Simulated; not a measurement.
# NPbCa3, r2SCAN: a self-consistent calculation at fixed positions

Program: an electronic-structure code (development build), plane waves with its own PAW datasets. The cell is a known structure type with other elements put in, then strained and with its atoms displaced. It was generated, and needn't be a real material.

## Input

Lengths are in Å, energies in eV and positions fractional. Keys for the starting density, mixing and convergence are left out.

```yaml
crystal:
  lattice:
    - [4.841123, 0.053203, 0.005145]
    - [0.053203, 4.810835, -0.013001]
    - [0.005145, -0.013001, 4.967349]
  atoms:
    - { symbol: "N", position: [0.499097, 0.511457, 0.519065] }
    - { symbol: Pb, position: [0.006478, 0.006999, 0.993328] }
    - { symbol: Ca, position: [0.010431, 0.507531, 0.515056] }
    - { symbol: Ca, position: [0.483548, 0.985035, 0.502789] }
    - { symbol: Ca, position: [0.495903, 0.47379, 0.017377] }
kpoints:
  mp_grid: { grid: [4, 4, 4], shift: [0.0, 0.0, 0.5] }
magnetization:
  spin_polarized: false
scf:
  occupations: { method: fermi_dirac }
  lower_state_search: "off"
hamiltonian:
  pseudopotentials: { kind: paw }
  xc: r2scan
basis:
  ecutwfc: 500
```

## Result

- Free energy: -17775.2237 eV per cell, -3555.0447 eV per atom (its zero depends on the PAW datasets)
- Energy extrapolated to zero smearing: -17775.1805 eV per cell
- Valence electrons: 49
- k-points at the start of the run: 32
- Spin: not polarised

Electrons near each atom are the smooth valence density's integral over a sphere (radii in Å: N 1.02, Pb 1.40, Ca 1.40). The spheres may overlap, only waves up to 11 Å⁻¹ are summed, and the values aren't ionic charges.

| Atom | Electrons |
|---|---|
| N 1 | 4.78 |
| Pb 2 | 12.18 |
| Ca 3 | 8.54 |
| Ca 4 | 8.57 |
| Ca 5 | 8.50 |

Long-wave Fourier components of the smooth valence density, as its integral over the cell times exp(-iG·r), in electrons:

| h k l | d, Å | Re | Im |
|---|---|---|---|
| 0 0 1 | 4.967 | -1.36 | 1.05 |
| 1 0 0 | 4.840 | -1.35 | -1.95 |
| 0 1 0 | 4.810 | -1.28 | -0.31 |
| 1 0 1 | 3.470 | 6.49 | 1.61 |
| 0 1 -1 | 3.465 | 6.65 | -2.64 |
| 1 0 -1 | 3.463 | 6.38 | -0.47 |
| 1 1 0 | 3.450 | 6.39 | -0.34 |
| 0 1 1 | 3.446 | 6.27 | -2.49 |
| 1 -1 0 | 3.375 | 6.16 | -0.45 |
| 1 1 -1 | 2.837 | 19.2 | 1.56 |
| 1 1 1 | 2.831 | 19.5 | 0.61 |
| 1 -1 1 | 2.798 | 19.2 | -1.48 |
| 1 -1 -1 | 2.785 | 19.4 | -0.53 |
| 0 0 2 | 2.484 | 22.7 | -2.27 |

This state isn't known to be the ground state.
